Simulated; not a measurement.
# Ba2CaOsO6, PBE: a self-consistent calculation at fixed positions

Program: an electronic-structure code (development build), plane waves with its own PAW datasets. The cell is strained, with displaced atoms. It was generated, and needn't be a real material.

## Input

Lengths are in Å, energies in eV and positions fractional. Keys for the starting density, mixing and convergence are left out.

```yaml
crystal:
  lattice:
    - [-0.003386, 3.973669, 3.958699]
    - [3.992998, -0.259809, 4.215122]
    - [3.852458, 4.089552, -0.119268]
  atoms:
    - { symbol: Ba, position: [0.244796, 0.247263, 0.268245] }
    - { symbol: Ba, position: [0.759111, 0.755525, 0.748558] }
    - { symbol: Ca, position: [0.496371, 0.495379, 0.516685] }
    - { symbol: Os, position: [0.004187, 0.995927, 0.988802] }
    - { symbol: O, position: [0.775793, 0.243798, 0.218589] }
    - { symbol: O, position: [0.239206, 0.768777, 0.222994] }
    - { symbol: O, position: [0.233643, 0.76841, 0.762495] }
    - { symbol: O, position: [0.769869, 0.232303, 0.768159] }
    - { symbol: O, position: [0.232595, 0.217164, 0.781248] }
    - { symbol: O, position: [0.770652, 0.776579, 0.221298] }
kpoints:
  mp_grid: { grid: [4, 4, 4], shift: [0.5, 0.5, 0.0] }
magnetization:
  spin_polarized: false
scf:
  occupations: { method: fermi_dirac }
  lower_state_search: "off"
hamiltonian:
  pseudopotentials: { kind: paw }
  xc: pbe
basis:
  ecutwfc: 420
```

## Result

- Free energy: -28511.7903 eV per cell, -2851.1790 eV per atom (its zero depends on the PAW datasets)
- Energy extrapolated to zero smearing: -28511.6934 eV per cell
- Valence electrons: 82
- k-points at the start of the run: 32
- Spin: not polarised

Electrons near each atom are the smooth valence density's integral over a sphere (radii in Å: Ba 1.40, Ca 1.40, Os 1.40, O 0.95). The spheres may overlap, only waves up to 11 Å⁻¹ are summed, and the values aren't ionic charges.

| Atom | Electrons |
|---|---|
| Ba 1 | 7.42 |
| Ba 2 | 7.42 |
| Ca 3 | 9.08 |
| Os 4 | 16.43 |
| O 5 | 5.77 |
| O 6 | 5.71 |
| O 7 | 5.87 |
| O 8 | 5.76 |
| O 9 | 5.77 |
| O 10 | 5.75 |

Long-wave Fourier components of the smooth valence density, as its integral over the cell times exp(-iG·r), in electrons:

| h k l | d, Å | Re | Im |
|---|---|---|---|
| 0 1 0 | 4.949 | 9.16 | 0.07 |
| 0 0 1 | 4.723 | 8.85 | 1.74 |
| 1 0 0 | 4.564 | 8.70 | -0.55 |
| 1 1 1 | 4.560 | 7.78 | 1.16 |
| 1 0 1 | 4.147 | 18.2 | 0.76 |
| 1 1 0 | 4.132 | 18.5 | -0.55 |
| 0 1 1 | 3.921 | 18.1 | 1.33 |
| 0 1 -1 | 3.067 | 13.6 | -0.16 |
| 1 -1 0 | 2.898 | 12.0 | -0.63 |
| 1 2 1 | 2.890 | 12.1 | 0.32 |
| 2 1 1 | 2.804 | 11.3 | -0.30 |
| 1 1 2 | 2.803 | 11.2 | -1.14 |
| 1 0 -1 | 2.800 | 11.5 | 0.41 |
| 1 -1 1 | 2.583 | 2.19 | 0.67 |

This state isn't known to be the ground state.
